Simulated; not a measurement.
# Se4I4Ge4, PBEsol: a self-consistent calculation at fixed positions

Program: an electronic-structure code (development build), plane waves with its own PAW datasets. The cell is a known structure type with other elements put in, at an estimated volume. It was generated, and needn't be a real material.

## Input

Lengths are in Å, energies in eV and positions fractional. Keys for the starting density, mixing and convergence are left out.

```yaml
crystal:
  lattice:
    - [8.63597, 0.0, 0.0]
    - [0.0, 4.09278, 0.0]
    - [-0.644586, 0.0, 9.528692]
  atoms:
    - { symbol: Se, position: [0.097, 0.0389, 0.1814] }
    - { symbol: Se, position: [0.403, 0.5389, 0.3186] }
    - { symbol: Se, position: [0.903, 0.9611, 0.8186] }
    - { symbol: Se, position: [0.597, 0.4611, 0.6814] }
    - { symbol: I, position: [0.2758, 0.4894, 0.9181] }
    - { symbol: I, position: [0.2242, 0.9894, 0.5819] }
    - { symbol: I, position: [0.7242, 0.5106, 0.0819] }
    - { symbol: I, position: [0.7758, 0.0106, 0.4181] }
    - { symbol: Ge, position: [0.3579, 0.1378, 0.1392] }
    - { symbol: Ge, position: [0.1421, 0.6378, 0.3608] }
    - { symbol: Ge, position: [0.6421, 0.8622, 0.8608] }
    - { symbol: Ge, position: [0.8579, 0.3622, 0.6392] }
kpoints:
  mp_grid: { grid: [2, 5, 2], shift: [0.5, 0.5, 0.5] }
magnetization:
  spin_polarized: false
scf:
  occupations: { method: fermi_dirac }
  lower_state_search: "off"
hamiltonian:
  pseudopotentials: { kind: paw }
  xc: pbesol
basis:
  ecutwfc: 420
```

## Result

- Free energy: -68440.2471 eV per cell, -5703.3539 eV per atom (its zero depends on the PAW datasets)
- Energy extrapolated to zero smearing: -68440.0776 eV per cell
- Valence electrons: 188
- k-points at the start of the run: 6
- Spin: not polarised

Electrons near each atom are the smooth valence density's integral over a sphere (radii in Å: Se 1.40, I 1.40, Ge 1.40). The spheres may overlap, only waves up to 11 Å⁻¹ are summed, and the values aren't ionic charges.

| Atom | Electrons |
|---|---|
| Se 1 | 15.01 |
| Se 2 | 15.01 |
| Se 3 | 15.01 |
| Se 4 | 15.01 |
| I 5 | 15.07 |
| I 6 | 15.07 |
| I 7 | 15.07 |
| I 8 | 15.07 |
| Ge 9 | 12.90 |
| Ge 10 | 12.90 |
| Ge 11 | 12.90 |
| Ge 12 | 12.90 |

Long-wave Fourier components of the smooth valence density, as its integral over the cell times exp(-iG·r), in electrons:

| h k l | d, Å | Re | Im |
|---|---|---|---|
| 1 0 -1 | 6.617 | 22.6 | 0.00 |
| 1 0 1 | 6.187 | -39.8 | 0.00 |
| 0 0 2 | 4.764 | -15.4 | 0.00 |
| 2 0 0 | 4.308 | -40.4 | 0.00 |
| 0 1 1 | 3.761 | -3.69 | 0.00 |
| 0 1 -1 | 3.761 | -3.69 | 0.00 |
| 1 1 0 | 3.697 | 29.1 | 0.00 |
| 1 -1 0 | 3.697 | 29.1 | 0.00 |
| 1 1 -1 | 3.481 | -27.4 | 0.00 |
| 1 -1 -1 | 3.481 | 27.4 | 0.00 |
| 1 1 1 | 3.413 | -14.5 | 0.00 |
| 1 -1 1 | 3.413 | 14.5 | 0.00 |
| 2 0 -2 | 3.308 | -24.2 | 0.00 |
| 0 1 2 | 3.105 | -34.8 | 0.00 |

This state isn't known to be the ground state.
